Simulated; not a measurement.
# CsBr, PBE: a self-consistent calculation at fixed positions

Program: an electronic-structure code (development build), plane waves with its own PAW datasets. The cell is a known structure type with other elements put in, at an estimated volume. It was generated, and needn't be a real material.

## Input

Lengths are in Å, energies in eV and positions fractional. Keys for the starting density, mixing and convergence are left out.

```yaml
crystal:
  lattice:
    - [0.0, 3.41044, 3.41044]
    - [3.41044, 0.0, 3.41044]
    - [3.41044, 3.41044, 0.0]
  atoms:
    - { symbol: Cs, position: [0.0, 0.0, 0.0] }
    - { symbol: Br, position: [0.5, 0.5, 0.5] }
kpoints:
  mp_grid: { grid: [5, 5, 5], shift: [0.0, 0.0, 0.0] }
magnetization:
  spin_polarized: false
scf:
  occupations: { method: fermi_dirac }
  lower_state_search: "off"
hamiltonian:
  pseudopotentials: { kind: paw }
  xc: pbe
basis:
  ecutwfc: 420
```

## Result

- Free energy: -8457.3192 eV per cell, -4228.6596 eV per atom (its zero depends on the PAW datasets)
- Energy extrapolated to zero smearing: -8457.3192 eV per cell
- Valence electrons: 16
- k-points at the start of the run: 10
- Spin: not polarised

Electrons near each atom are the smooth valence density's integral over a sphere (radii in Å: Cs 1.40, Br 1.40). The spheres may overlap, only waves up to 11 Å⁻¹ are summed, and the values aren't ionic charges.

| Atom | Electrons |
|---|---|
| Cs 1 | 6.72 |
| Br 2 | 6.14 |

Long-wave Fourier components of the smooth valence density, as its integral over the cell times exp(-iG·r), in electrons:

| h k l | d, Å | Re | Im |
|---|---|---|---|
| 0 1 0 | 3.938 | 0.29 | 0.00 |
| 1 0 0 | 3.938 | 0.29 | 0.00 |
| 0 0 1 | 3.938 | 0.29 | 0.00 |
| 1 1 1 | 3.938 | 0.29 | 0.00 |
| 1 1 0 | 3.410 | 7.43 | 0.00 |
| 0 1 1 | 3.410 | 7.43 | 0.00 |
| 1 0 1 | 3.410 | 7.43 | 0.00 |
| 1 -1 0 | 2.412 | 3.30 | 0.00 |
| 1 2 1 | 2.412 | 3.30 | 0.00 |
| 2 1 1 | 2.412 | 3.30 | 0.00 |
| 0 1 -1 | 2.412 | 3.30 | 0.00 |
| 1 0 -1 | 2.412 | 3.30 | 0.00 |
| 1 1 2 | 2.412 | 3.30 | 0.00 |
| 1 2 0 | 2.057 | -0.09 | 0.00 |

This state isn't known to be the ground state.
